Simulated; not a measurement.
# YCo5, RPBE: a self-consistent calculation at fixed positions

Program: an electronic-structure code (development build), plane waves with its own PAW datasets. The cell is strained, with displaced atoms. It was generated, and needn't be a real material.

## Input

Lengths are in Å, energies in eV and positions fractional. Keys for the starting density, mixing and convergence are left out.

```yaml
crystal:
  lattice:
    - [2.323291, 4.073887, -0.030606]
    - [-2.484408, 4.166908, 0.057566]
    - [-0.071425, 0.012609, 3.860727]
  atoms:
    - { symbol: "Y", position: [0.059497, 0.973349, 0.011024] }
    - { symbol: Co, position: [0.449564, 0.532722, 0.491951] }
    - { symbol: Co, position: [0.459558, 0.963536, 0.458824] }
    - { symbol: Co, position: [0.95949, 0.521134, 0.52031] }
    - { symbol: Co, position: [0.341346, 0.299798, 0.051615] }
    - { symbol: Co, position: [0.643549, 0.664362, 0.996134] }
kpoints:
  mp_grid: { grid: [5, 4, 5], shift: [0.5, 0.0, 0.0] }
magnetization:
  spin_polarized: false
scf:
  occupations: { method: fermi_dirac }
  lower_state_search: "off"
hamiltonian:
  pseudopotentials: { kind: paw }
  xc: rpbe
basis:
  ecutwfc: 420
```

## Result

- Free energy: -29508.5562 eV per cell, -4918.0927 eV per atom (its zero depends on the PAW datasets)
- Energy extrapolated to zero smearing: -29508.3701 eV per cell
- Valence electrons: 96
- k-points at the start of the run: 51
- Spin: not polarised

Electrons near each atom are the smooth valence density's integral over a sphere (radii in Å: Y 1.40, Co 1.39). The spheres may overlap, only waves up to 11 Å⁻¹ are summed, and the values aren't ionic charges.

| Atom | Electrons |
|---|---|
| Y 1 | 9.29 |
| Co 2 | 17.35 |
| Co 3 | 17.58 |
| Co 4 | 17.10 |
| Co 5 | 17.18 |
| Co 6 | 17.32 |

Long-wave Fourier components of the smooth valence density, as its integral over the cell times exp(-iG·r), in electrons:

| h k l | d, Å | Re | Im |
|---|---|---|---|
| 0 1 0 | 4.220 | -19.0 | 8.07 |
| 1 1 0 | 4.118 | -19.8 | -10.6 |
| 1 0 0 | 4.081 | -23.6 | -7.89 |
| 0 0 1 | 3.859 | -7.33 | -7.16 |
| 0 1 1 | 2.899 | 4.34 | -9.90 |
| 1 0 -1 | 2.844 | 7.06 | -5.02 |
| 1 1 1 | 2.824 | 5.50 | 4.79 |
| 1 1 -1 | 2.808 | 1.42 | -0.50 |
| 0 1 -1 | 2.800 | 10.7 | -3.21 |
| 1 0 1 | 2.765 | -3.10 | 8.43 |
| 1 2 0 | 2.424 | 16.8 | -0.53 |
| 1 -1 0 | 2.401 | 13.1 | -2.30 |
| 2 1 0 | 2.345 | 12.2 | 1.23 |
| 0 2 0 | 2.110 | 17.8 | -4.07 |

This state isn't known to be the ground state.
